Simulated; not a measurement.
# IrF6Ba, PBE: a self-consistent calculation at fixed positions

Program: an electronic-structure code (development build), plane waves with its own PAW datasets. The cell is strained, with displaced atoms. It was generated, and needn't be a real material.

## Input

Lengths are in Å, energies in eV and positions fractional. Keys for the starting density, mixing and convergence are left out.

```yaml
crystal:
  lattice:
    - [3.66982, 2.140123, 2.409152]
    - [-3.65319, 2.080359, 2.436384]
    - [-0.043442, -4.135776, 2.348271]
  atoms:
    - { symbol: Ir, position: [0.984849, 0.000815, 0.960331] }
    - { symbol: F, position: [0.305396, 0.3496, 0.891843] }
    - { symbol: F, position: [0.874532, 0.199764, 0.278845] }
    - { symbol: F, position: [0.306899, 0.959829, 0.210293] }
    - { symbol: F, position: [0.735831, 0.682056, 0.041905] }
    - { symbol: F, position: [0.116396, 0.766327, 0.702911] }
    - { symbol: F, position: [0.659424, 0.061952, 0.788084] }
    - { symbol: Ba, position: [0.480747, 0.521923, 0.508686] }
kpoints:
  mp_grid: { grid: [4, 4, 4], shift: [0.0, 0.0, 0.0] }
magnetization:
  spin_polarized: false
scf:
  occupations: { method: methfessel_paxton, width: 0.0405 }
  lower_state_search: "off"
hamiltonian:
  pseudopotentials: { kind: paw }
  xc: pbe
basis:
  ecutwfc: 420
```

## Result

- Free energy: -22735.5619 eV per cell, -2841.9452 eV per atom (its zero depends on the PAW datasets)
- Energy extrapolated to zero smearing: -22735.5608 eV per cell
- Valence electrons: 69
- k-points at the start of the run: 36
- Spin: not polarised

Electrons near each atom are the smooth valence density's integral over a sphere (radii in Å: Ir 1.40, F 0.96, Ba 1.40). The spheres may overlap, only waves up to 11 Å⁻¹ are summed, and the values aren't ionic charges.

| Atom | Electrons |
|---|---|
| Ir 1 | 17.18 |
| F 2 | 6.69 |
| F 3 | 6.76 |
| F 4 | 6.77 |
| F 5 | 6.72 |
| F 6 | 6.82 |
| F 7 | 6.86 |
| Ba 8 | 7.39 |

Long-wave Fourier components of the smooth valence density, as its integral over the cell times exp(-iG·r), in electrons:

| h k l | d, Å | Re | Im |
|---|---|---|---|
| 1 0 0 | 4.778 | 7.82 | 0.48 |
| 0 1 0 | 4.771 | 15.4 | 0.82 |
| 0 0 1 | 4.660 | 17.8 | 5.70 |
| 1 -1 0 | 3.661 | 12.7 | 1.05 |
| 1 0 -1 | 3.645 | 7.60 | 2.74 |
| 0 1 -1 | 3.593 | 15.6 | 0.44 |
| 1 1 0 | 3.149 | 13.4 | 3.87 |
| 0 1 1 | 3.123 | 7.73 | -0.57 |
| 1 0 1 | 3.095 | 10.6 | 3.12 |
| 1 -1 -1 | 2.904 | 14.5 | -2.99 |
| 1 1 -1 | 2.889 | 16.3 | 0.64 |
| 1 -1 1 | 2.855 | 14.2 | 2.09 |
| 1 1 1 | 2.397 | -20.3 | 1.15 |
| 2 0 0 | 2.389 | -3.75 | 2.98 |

This state isn't known to be the ground state.
